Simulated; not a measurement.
# NaRb3Bi2Cl8, r2SCAN: a self-consistent calculation at fixed positions

Program: an electronic-structure code (development build), plane waves with its own PAW datasets. The cell is disordered. It was generated, and needn't be a real material.

## Input

Lengths are in Å, energies in eV and positions fractional. Keys for the starting density, mixing and convergence are left out.

```yaml
crystal:
  lattice:
    - [6.97183, 0.068996, -0.563208]
    - [-0.636824, 7.383152, 0.582826]
    - [-0.54284, 0.298376, 7.530394]
  atoms:
    - { symbol: Na, position: [0.579871, 0.923942, 0.319528] }
    - { symbol: Rb, position: [0.988339, 0.486878, 0.873689] }
    - { symbol: Rb, position: [0.159046, 0.215318, 0.528118] }
    - { symbol: Rb, position: [0.045384, 0.870611, 0.183952] }
    - { symbol: Bi, position: [0.670304, 0.176653, 0.634461] }
    - { symbol: Bi, position: [0.402733, 0.973689, 0.908884] }
    - { symbol: Cl, position: [0.325218, 0.610228, 0.444169] }
    - { symbol: Cl, position: [0.883575, 0.872826, 0.653594] }
    - { symbol: Cl, position: [0.738424, 0.14957, 0.016474] }
    - { symbol: Cl, position: [0.651588, 0.695401, 0.991591] }
    - { symbol: Cl, position: [0.213698, 0.794168, 0.640176] }
    - { symbol: Cl, position: [0.368811, 0.608602, 0.136595] }
    - { symbol: Cl, position: [0.484376, 0.344498, 0.037855] }
    - { symbol: Cl, position: [0.559411, 0.733073, 0.669499] }
kpoints:
  mp_grid: { grid: [3, 3, 3], shift: [0.5, 0.5, 0.5] }
magnetization:
  spin_polarized: false
scf:
  occupations: { method: fermi_dirac }
  lower_state_search: "off"
hamiltonian:
  pseudopotentials: { kind: paw }
  xc: r2scan
basis:
  ecutwfc: 500
```

## Result

- Free energy: -44815.8693 eV per cell, -3201.1335 eV per atom (its zero depends on the PAW datasets)
- Energy extrapolated to zero smearing: -44815.7498 eV per cell
- Valence electrons: 122
- k-points at the start of the run: 14
- Spin: not polarised

Electrons near each atom are the smooth valence density's integral over a sphere (radii in Å: Na 1.40, Rb 1.40, Bi 1.40, Cl 1.28). The spheres may overlap, only waves up to 11 Å⁻¹ are summed, and the values aren't ionic charges.

| Atom | Electrons |
|---|---|
| Na 1 | 8.24 |
| Rb 2 | 7.48 |
| Rb 3 | 7.49 |
| Rb 4 | 7.49 |
| Bi 5 | 12.81 |
| Bi 6 | 12.72 |
| Cl 7 | 6.32 |
| Cl 8 | 6.26 |
| Cl 9 | 6.34 |
| Cl 10 | 6.34 |
| Cl 11 | 6.36 |
| Cl 12 | 6.31 |
| Cl 13 | 6.26 |
| Cl 14 | 6.36 |

Long-wave Fourier components of the smooth valence density, as its integral over the cell times exp(-iG·r), in electrons:

| h k l | d, Å | Re | Im |
|---|---|---|---|
| 0 0 1 | 7.421 | 5.96 | 16.1 |
| 0 1 0 | 7.361 | 19.2 | 12.0 |
| 1 0 0 | 6.900 | -22.6 | 1.17 |
| 0 1 1 | 5.548 | 1.47 | 6.32 |
| 1 0 -1 | 5.457 | -0.36 | 1.87 |
| 1 -1 0 | 5.204 | -17.5 | 10.5 |
| 0 1 -1 | 4.954 | -9.99 | -2.41 |
| 1 1 0 | 4.880 | 3.75 | 6.23 |
| 1 0 1 | 4.727 | -13.7 | 4.07 |
| 1 -1 -1 | 4.695 | -10.5 | 0.61 |
| 1 1 -1 | 4.127 | -10.3 | 0.04 |
| 1 1 1 | 4.029 | -0.51 | -10.9 |
| 1 -1 1 | 3.929 | 2.79 | -22.3 |
| 0 0 2 | 3.711 | 10.5 | -12.4 |

This state isn't known to be the ground state.
